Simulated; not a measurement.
# PtMn3, a composed functional: a self-consistent calculation at fixed positions

Program: an electronic-structure code (development build), plane waves with its own PAW datasets. The cell is a slab in vacuum. It was generated, and needn't be a real material.

## Input

Lengths are in Å, energies in eV and positions fractional. Keys for the starting density, mixing and convergence are left out.

```yaml
crystal:
  lattice:
    - [3.860132, 0.0, 0.0]
    - [-0.151431, 3.9196, 0.0]
    - [0.0, 0.0, 18.971541]
  atoms:
    - { symbol: Pt, position: [0.964847, 0.941937, 0.156899] }
    - { symbol: Mn, position: [0.480156, 0.021107, 0.051251], spin: 4.5 }
    - { symbol: Mn, position: [0.465758, 0.491129, 0.16315], spin: -4.5 }
    - { symbol: Mn, position: [0.985695, 0.490041, 0.054282], spin: 4.5 }
kpoints:
  mp_grid: { grid: [5, 5, 1], shift: [0.5, 0.5, 0.0] }
magnetization:
  spin_polarized: true
scf:
  occupations: { method: gaussian, width: 0.2007 }
hamiltonian:
  pseudopotentials: { kind: paw }
  xc: { exchange: r2scan, correlation: pbesol }
basis:
  ecutwfc: 500
```

## Result

- Free energy: -24272.2818 eV per cell, -6068.0705 eV per atom (its zero depends on the PAW datasets)
- Energy extrapolated to zero smearing: -24272.2653 eV per cell
- Valence electrons: 63
- k-points at the start of the run: 13
- Spin: collinear
- Total spin moment of the cell: about -4.5 μB

Electrons near each atom are the smooth valence density's integral over a sphere (radii in Å: Pt 1.40, Mn 1.40). The spheres may overlap, only waves up to 11 Å⁻¹ are summed, and the values aren't ionic charges. The spin moments are the program's own, from other spheres that don't overlap.

| Atom | Electrons | Spin moment, μB |
|---|---|---|
| Pt 1 | 17.02 | -0.08 |
| Mn 2 | 14.01 | -4.20 |
| Mn 3 | 14.02 | -4.20 |
| Mn 4 | 14.05 | 4.21 |

Long-wave Fourier components of the smooth valence density, as the integral over the cell of the density times exp(-iG·r), in electrons:

| h k l | d, Å | Re | Im |
|---|---|---|---|
| 0 0 1 | 18.971 | 45.5 | -37.1 |
| 0 0 2 | 9.486 | 9.30 | -46.1 |
| 0 0 3 | 6.324 | -14.5 | -26.6 |
| 0 0 4 | 4.743 | -11.5 | -3.74 |
| 0 1 0 | 3.920 | 0.61 | 1.81 |
| 1 0 0 | 3.857 | 1.48 | -0.01 |
| 0 1 1 | 3.838 | 3.36 | 0.01 |
| 0 1 -1 | 3.838 | -1.96 | 0.16 |
| 0 0 5 | 3.794 | 5.23 | 0.31 |
| 1 0 1 | 3.780 | 1.23 | -1.28 |
| 1 0 -1 | 3.780 | 0.90 | 1.06 |
| 0 1 2 | 3.623 | 3.04 | -3.70 |
| 0 1 -2 | 3.623 | -1.51 | -2.88 |
| 1 0 2 | 3.573 | 0.20 | -2.15 |

This state isn't known to be the ground state.
